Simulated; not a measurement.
# Ni3Si, PBE: a self-consistent calculation at fixed positions

Program: an electronic-structure code (development build), plane waves with its own PAW datasets. The cell is a known structure type with other elements put in, at an estimated volume. It was generated, and needn't be a real material.

## Input

Lengths are in Å, energies in eV and positions fractional. Keys for the starting density, mixing and convergence are left out.

```yaml
crystal:
  lattice:
    - [0.0, 2.736665, 2.736665]
    - [2.736665, 0.0, 2.736665]
    - [2.736665, 2.736665, 0.0]
  atoms:
    - { symbol: Ni, position: [0.5, 0.5, 0.5] }
    - { symbol: Ni, position: [0.25, 0.25, 0.25] }
    - { symbol: Ni, position: [0.75, 0.75, 0.75] }
    - { symbol: Si, position: [0.0, 0.0, 0.0] }
kpoints:
  mp_grid: { grid: [6, 6, 6], shift: [0.0, 0.0, 0.0] }
magnetization:
  spin_polarized: false
scf:
  occupations: { method: fermi_dirac }
  lower_state_search: "off"
hamiltonian:
  pseudopotentials: { kind: paw }
  xc: pbe
basis:
  ecutwfc: 420
```

## Result

- Free energy: -18156.3733 eV per cell, -4539.0933 eV per atom (its zero depends on the PAW datasets)
- Energy extrapolated to zero smearing: -18156.3238 eV per cell
- Valence electrons: 58
- k-points at the start of the run: 16
- Spin: not polarised

Electrons near each atom are the smooth valence density's integral over a sphere (radii in Å: Ni 1.38, Si 1.40). The spheres may overlap, only waves up to 11 Å⁻¹ are summed, and the values aren't ionic charges.

| Atom | Electrons |
|---|---|
| Ni 1 | 18.22 |
| Ni 2 | 18.29 |
| Ni 3 | 18.29 |
| Si 4 | 3.88 |

Long-wave Fourier components of the smooth valence density, as its integral over the cell times exp(-iG·r), in electrons:

| h k l | d, Å | Re | Im |
|---|---|---|---|
| 1 1 1 | 3.160 | -12.7 | 0.00 |
| 0 0 1 | 3.160 | -12.7 | 0.00 |
| 0 1 0 | 3.160 | -12.7 | 0.00 |
| 1 0 0 | 3.160 | -12.7 | 0.00 |
| 0 1 1 | 2.737 | -12.2 | 0.00 |
| 1 0 1 | 2.737 | -12.2 | 0.00 |
| 1 1 0 | 2.737 | -12.2 | 0.00 |
| 1 2 1 | 1.935 | 30.5 | 0.00 |
| 2 1 1 | 1.935 | 30.5 | 0.00 |
| 0 1 -1 | 1.935 | 30.5 | 0.00 |
| 1 0 -1 | 1.935 | 30.5 | 0.00 |
| 1 1 2 | 1.935 | 30.5 | 0.00 |
| 1 -1 0 | 1.935 | 30.5 | 0.00 |
| 0 1 2 | 1.650 | -8.93 | 0.00 |

This state isn't known to be the ground state.
